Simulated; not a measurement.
# Ge2Ag2Nd, a composed functional: a self-consistent calculation at fixed positions

Program: an electronic-structure code (development build), plane waves with its own PAW datasets. The cell is a known structure type with other elements put in, then strained and with its atoms displaced. It was generated, and needn't be a real material.

## Input

Lengths are in Å, energies in eV and positions fractional. Keys for the starting density, mixing and convergence are left out.

```yaml
crystal:
  lattice:
    - [0.053982, 4.648425, 0.119816]
    - [4.632342, 0.053982, 0.007529]
    - [2.333983, 2.205135, -5.338806]
  atoms:
    - { symbol: Ge, position: [0.355703, 0.404769, 0.219027] }
    - { symbol: Ge, position: [0.574088, 0.599327, 0.774742] }
    - { symbol: Ag, position: [0.718858, 0.288476, 0.4998] }
    - { symbol: Ag, position: [0.24627, 0.771676, 0.490833] }
    - { symbol: Nd, position: [0.989707, 0.925121, 0.036872] }
kpoints:
  mp_grid: { grid: [4, 4, 4], shift: [0.5, 0.0, 0.0] }
magnetization:
  spin_polarized: false
scf:
  occupations: { method: fermi_dirac }
  lower_state_search: "off"
hamiltonian:
  pseudopotentials: { kind: paw }
  xc: { exchange: rpw86, correlation: pbe }
basis:
  ecutwfc: 420
```

## Result

- Free energy: -31316.2486 eV per cell, -6263.2497 eV per atom (its zero depends on the PAW datasets)
- Energy extrapolated to zero smearing: -31315.9650 eV per cell
- Valence electrons: 80
- k-points at the start of the run: 32
- Spin: not polarised

Electrons near each atom are the smooth valence density's integral over a sphere (radii in Å: Ge 1.40, Ag 1.40, Nd 1.40). The spheres may overlap, only waves up to 11 Å⁻¹ are summed, and the values aren't ionic charges.

| Atom | Electrons |
|---|---|
| Ge 1 | 12.98 |
| Ge 2 | 12.96 |
| Ag 3 | 18.08 |
| Ag 4 | 18.09 |
| Nd 5 | 11.44 |

Long-wave Fourier components of the smooth valence density, as its integral over the cell times exp(-iG·r), in electrons:

| h k l | d, Å | Re | Im |
|---|---|---|---|
| 0 0 1 | 5.397 | -18.5 | -3.35 |
| 1 0 0 | 4.349 | -10.7 | -3.61 |
| 0 1 0 | 4.260 | -12.2 | 4.75 |
| 0 1 1 | 4.252 | -4.83 | 1.70 |
| 1 0 1 | 4.186 | -6.09 | -5.39 |
| 1 1 1 | 3.317 | -0.20 | 8.15 |
| 1 -1 0 | 3.241 | 0.84 | -5.96 |
| 1 0 -1 | 2.919 | 18.0 | 3.93 |
| 1 1 0 | 2.877 | 34.7 | 2.28 |
| 0 1 -1 | 2.845 | 13.1 | 3.57 |
| 0 1 2 | 2.838 | 14.2 | 0.66 |
| 1 -1 -1 | 2.823 | 30.7 | 5.67 |
| 1 1 2 | 2.778 | 31.1 | 0.26 |
| 1 0 2 | 2.774 | 13.8 | -0.02 |

This state isn't known to be the ground state.
